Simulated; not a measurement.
# N8Si4Sr4, r2SCAN: a self-consistent calculation at fixed positions

Program: an electronic-structure code (development build), plane waves with its own PAW datasets. The cell is a known structure type with other elements put in, at an estimated volume. It was generated, and needn't be a real material.

## Input

Lengths are in Å, energies in eV and positions fractional. Keys for the starting density, mixing and convergence are left out.

```yaml
crystal:
  lattice:
    - [5.774074, 0.0, 0.0]
    - [0.0, 7.086884, 0.0]
    - [0.0, 0.0, 5.459921]
  atoms:
    - { symbol: "N", position: [0.04855, 0.09562, 0.3472] }
    - { symbol: "N", position: [0.95145, 0.90438, 0.8472] }
    - { symbol: "N", position: [0.45145, 0.59562, 0.8472] }
    - { symbol: "N", position: [0.54855, 0.40438, 0.3472] }
    - { symbol: "N", position: [0.10859, 0.65527, 0.4102] }
    - { symbol: "N", position: [0.89141, 0.34473, 0.9102] }
    - { symbol: "N", position: [0.39141, 0.15527, 0.9102] }
    - { symbol: "N", position: [0.60859, 0.84473, 0.4102] }
    - { symbol: Si, position: [0.0693, 0.1249, 0.0] }
    - { symbol: Si, position: [0.9307, 0.8751, 0.5] }
    - { symbol: Si, position: [0.4307, 0.6249, 0.5] }
    - { symbol: Si, position: [0.5693, 0.3751, 0.0] }
    - { symbol: Sr, position: [0.08448, 0.62255, 0.9866] }
    - { symbol: Sr, position: [0.91552, 0.37745, 0.4866] }
    - { symbol: Sr, position: [0.41552, 0.12255, 0.4866] }
    - { symbol: Sr, position: [0.58448, 0.87745, 0.9866] }
kpoints:
  mp_grid: { grid: [3, 3, 4], shift: [0.5, 0.5, 0.5] }
magnetization:
  spin_polarized: false
scf:
  occupations: { method: fermi_dirac }
  lower_state_search: "off"
hamiltonian:
  pseudopotentials: { kind: paw }
  xc: r2scan
basis:
  ecutwfc: 500
```

## Result

- Free energy: -19868.2361 eV per cell, -1241.7648 eV per atom (its zero depends on the PAW datasets)
- Energy extrapolated to zero smearing: -19868.2361 eV per cell
- Valence electrons: 96
- k-points at the start of the run: 8
- Spin: not polarised

Electrons near each atom are the smooth valence density's integral over a sphere (radii in Å: N 1.02, Si 1.40, Sr 1.40). The spheres may overlap, only waves up to 11 Å⁻¹ are summed, and the values aren't ionic charges.

| Atom | Electrons |
|---|---|
| N 1 | 5.05 |
| N 2 | 5.05 |
| N 3 | 5.05 |
| N 4 | 5.05 |
| N 5 | 4.99 |
| N 6 | 4.99 |
| N 7 | 4.99 |
| N 8 | 4.99 |
| Si 9 | 4.11 |
| Si 10 | 4.11 |
| Si 11 | 4.11 |
| Si 12 | 4.11 |
| Sr 13 | 8.48 |
| Sr 14 | 8.48 |
| Sr 15 | 8.48 |
| Sr 16 | 8.48 |

Long-wave Fourier components of the smooth valence density, as the integral over the cell of the density times exp(-iG·r), in electrons:

| h k l | d, Å | Re | Im |
|---|---|---|---|
| 1 1 0 | 4.476 | -5.36 | 0.00 |
| 1 -1 0 | 4.476 | -5.36 | 0.00 |
| 0 1 1 | 4.325 | -1.93 | 6.32 |
| 0 1 -1 | 4.325 | 1.93 | 6.32 |
| 0 2 0 | 3.543 | 0.59 | 0.00 |
| 1 1 1 | 3.462 | -0.97 | 3.99 |
| 1 1 -1 | 3.462 | 0.97 | 3.99 |
| 1 -1 1 | 3.462 | -0.97 | 3.99 |
| 1 -1 -1 | 3.462 | 0.97 | 3.99 |
| 1 2 0 | 3.020 | -23.7 | 0.00 |
| 1 -2 0 | 3.020 | 23.7 | 0.00 |
| 2 0 0 | 2.887 | 25.2 | 0.00 |
| 0 0 2 | 2.730 | 20.2 | 27.1 |
| 2 1 0 | 2.674 | 15.1 | 0.00 |

This state isn't known to be the ground state.
